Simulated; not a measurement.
# In4Au4, r2SCAN: a self-consistent calculation at fixed positions

Program: an electronic-structure code (development build), plane waves with its own PAW datasets. The cell is a slab in vacuum. It was generated, and needn't be a real material.

## Input

Lengths are in Å, energies in eV and positions fractional. Keys for the starting density, mixing and convergence are left out.

```yaml
crystal:
  lattice:
    - [4.148976, 0.0, 0.0]
    - [2.159961, 5.567735, 0.0]
    - [0.0, 0.0, 23.46087251]
  atoms:
    - { symbol: In, position: [0.399668, 0.200757, 0.36764704] }
    - { symbol: In, position: [0.392398, 0.197003, 0.54463945] }
    - { symbol: In, position: [0.592762, 0.799567, 0.45927703] }
    - { symbol: In, position: [0.579971, 0.8078, 0.63512212] }
    - { symbol: Au, position: [0.127245, 0.729206, 0.36230537] }
    - { symbol: Au, position: [0.119279, 0.711356, 0.54352803] }
    - { symbol: Au, position: [0.845823, 0.280408, 0.46038418] }
    - { symbol: Au, position: [0.85601, 0.298664, 0.63769463] }
kpoints:
  mp_grid: { grid: [5, 3, 1], shift: [0.0, 0.5, 0.0] }
magnetization:
  spin_polarized: false
scf:
  occupations: { method: cold, width: 0.1114 }
  lower_state_search: "off"
hamiltonian:
  pseudopotentials: { kind: paw }
  xc: r2scan
efield:
  axis: 3
  dipole_correction: true
basis:
  ecutwfc: 500
```

## Result

- Free energy: -75099.3035 eV per cell, -9387.4129 eV per atom (its zero depends on the PAW datasets)
- Energy extrapolated to zero smearing: -75099.3053 eV per cell
- Valence electrons: 128
- k-points at the start of the run: 8
- Spin: not polarised

Electrons near each atom are the smooth valence density's integral over a sphere (radii in Å: In 1.40, Au 1.40). The spheres may overlap, only waves up to 11 Å⁻¹ are summed, and the values aren't ionic charges.

| Atom | Electrons |
|---|---|
| In 1 | 11.26 |
| In 2 | 11.38 |
| In 3 | 11.36 |
| In 4 | 11.29 |
| Au 5 | 17.69 |
| Au 6 | 17.81 |
| Au 7 | 17.80 |
| Au 8 | 17.71 |

Long-wave Fourier components of the smooth valence density, as its integral over the cell times exp(-iG·r), in electrons:

| h k l | d, Å | Re | Im |
|---|---|---|---|
| 0 0 1 | 23.461 | -103 | 0.90 |
| 0 0 2 | 11.730 | 44.6 | -1.26 |
| 0 0 3 | 7.820 | 7.99 | 1.02 |
| 0 0 4 | 5.865 | -25.8 | -0.59 |
| 0 1 0 | 5.568 | -0.32 | 0.33 |
| 0 1 1 | 5.417 | 6.57 | -1.84 |
| 0 1 -1 | 5.417 | -6.24 | 1.82 |
| 0 1 2 | 5.030 | -5.68 | 1.82 |
| 0 1 -2 | 5.030 | 5.87 | -3.11 |
| 0 0 5 | 4.692 | 8.90 | 0.35 |
| 0 1 3 | 4.536 | -3.00 | -0.61 |
| 0 1 -3 | 4.536 | 2.80 | 2.60 |
| 0 1 4 | 4.038 | 13.5 | -0.72 |
| 0 1 -4 | 4.038 | -14.2 | -0.73 |

This state isn't known to be the ground state.
